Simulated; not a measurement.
# MoAgRb2F6, LDA +U with spin-orbit coupling: a self-consistent calculation at fixed positions

Program: an electronic-structure code (development build), plane waves with its own PAW datasets. The cell is a known structure type with other elements put in, at an estimated volume. It was generated, and needn't be a real material.

## Input

Lengths are in Å, energies in eV and positions fractional. Keys for the starting density, mixing and convergence are left out.

```yaml
crystal:
  lattice:
    - [0.0, 4.31356936, 4.31356936]
    - [4.31356936, 0.0, 4.31356936]
    - [4.31356936, 4.31356936, 0.0]
  atoms:
    - { symbol: Mo, position: [0.0, 0.0, 0.0] }
    - { symbol: Ag, position: [0.5, 0.5, 0.5] }
    - { symbol: Rb, position: [0.25, 0.25, 0.25] }
    - { symbol: Rb, position: [0.75, 0.75, 0.75] }
    - { symbol: F, position: [0.770077957, 0.229922043, 0.229922043] }
    - { symbol: F, position: [0.229922043, 0.770077957, 0.770077957] }
    - { symbol: F, position: [0.229922043, 0.770077957, 0.229922043] }
    - { symbol: F, position: [0.770077957, 0.229922043, 0.770077957] }
    - { symbol: F, position: [0.229922043, 0.229922043, 0.770077957] }
    - { symbol: F, position: [0.770077957, 0.770077957, 0.229922043] }
kpoints:
  mp_grid: { grid: [4, 4, 4], shift: [0.0, 0.0, 0.0] }
magnetization:
  noncollinear: true
  spin_orbit: true
scf:
  occupations: { method: fermi_dirac }
hamiltonian:
  pseudopotentials: { kind: paw_fr }
  xc: lda
  hubbard:
    projectors: all-electron-ortho-atomic
    sites: [{ species: Mo, l: d, u_eff: 3.56 }]
basis:
  ecutwfc: 420
```

## Result

- Free energy: -23410.8601 eV per cell, -2341.0860 eV per atom (its zero depends on the PAW datasets)
- Energy extrapolated to zero smearing: -23410.7907 eV per cell
- Valence electrons: 93
- k-points at the start of the run: 36 (the crystal's symmetry wasn't imposed)
- Spin: spinor wavefunctions, with every site's spin moment under 0.01 μB

Electrons near each atom are the smooth valence density's integral over a sphere (radii in Å: Mo 1.40, Ag 1.40, Rb 1.40, F 0.96). The spheres may overlap, only waves up to 11 Å⁻¹ are summed, and the values aren't ionic charges.

| Atom | Electrons |
|---|---|
| Mo 1 | 13.27 |
| Ag 2 | 17.94 |
| Rb 3 | 7.43 |
| Rb 4 | 7.43 |
| F 5 | 6.72 |
| F 6 | 6.72 |
| F 7 | 6.72 |
| F 8 | 6.72 |
| F 9 | 6.72 |
| F 10 | 6.72 |

Eigenvalues of the Hubbard occupation matrices (spin and orbital together):

- Mo 1 4d: 0.14 0.14 0.24 0.24 0.24 0.24 0.59 0.59 0.99 0.99

Long-wave Fourier components of the smooth valence density, as its integral over the cell times exp(-iG·r), in electrons:

| h k l | d, Å | Re | Im |
|---|---|---|---|
| 0 0 1 | 4.981 | -0.42 | 0.00 |
| 0 1 0 | 4.981 | -0.42 | 0.00 |
| 1 0 0 | 4.981 | -0.42 | 0.00 |
| 1 1 1 | 4.981 | -0.42 | 0.00 |
| 0 1 1 | 4.314 | 26.6 | 0.00 |
| 1 0 1 | 4.314 | 26.6 | 0.00 |
| 1 1 0 | 4.314 | 26.6 | 0.00 |
| 0 1 -1 | 3.050 | 18.7 | 0.00 |
| 1 0 -1 | 3.050 | 18.7 | 0.00 |
| 1 1 2 | 3.050 | 18.7 | 0.00 |
| 1 2 1 | 3.050 | 18.7 | 0.00 |
| 1 -1 0 | 3.050 | 18.7 | 0.00 |
| 2 1 1 | 3.050 | 18.7 | 0.00 |
| 0 1 2 | 2.601 | -5.98 | 0.00 |

A later search on this cell and these settings reached a state 162 meV per atom lower, so the state above isn't the ground state.
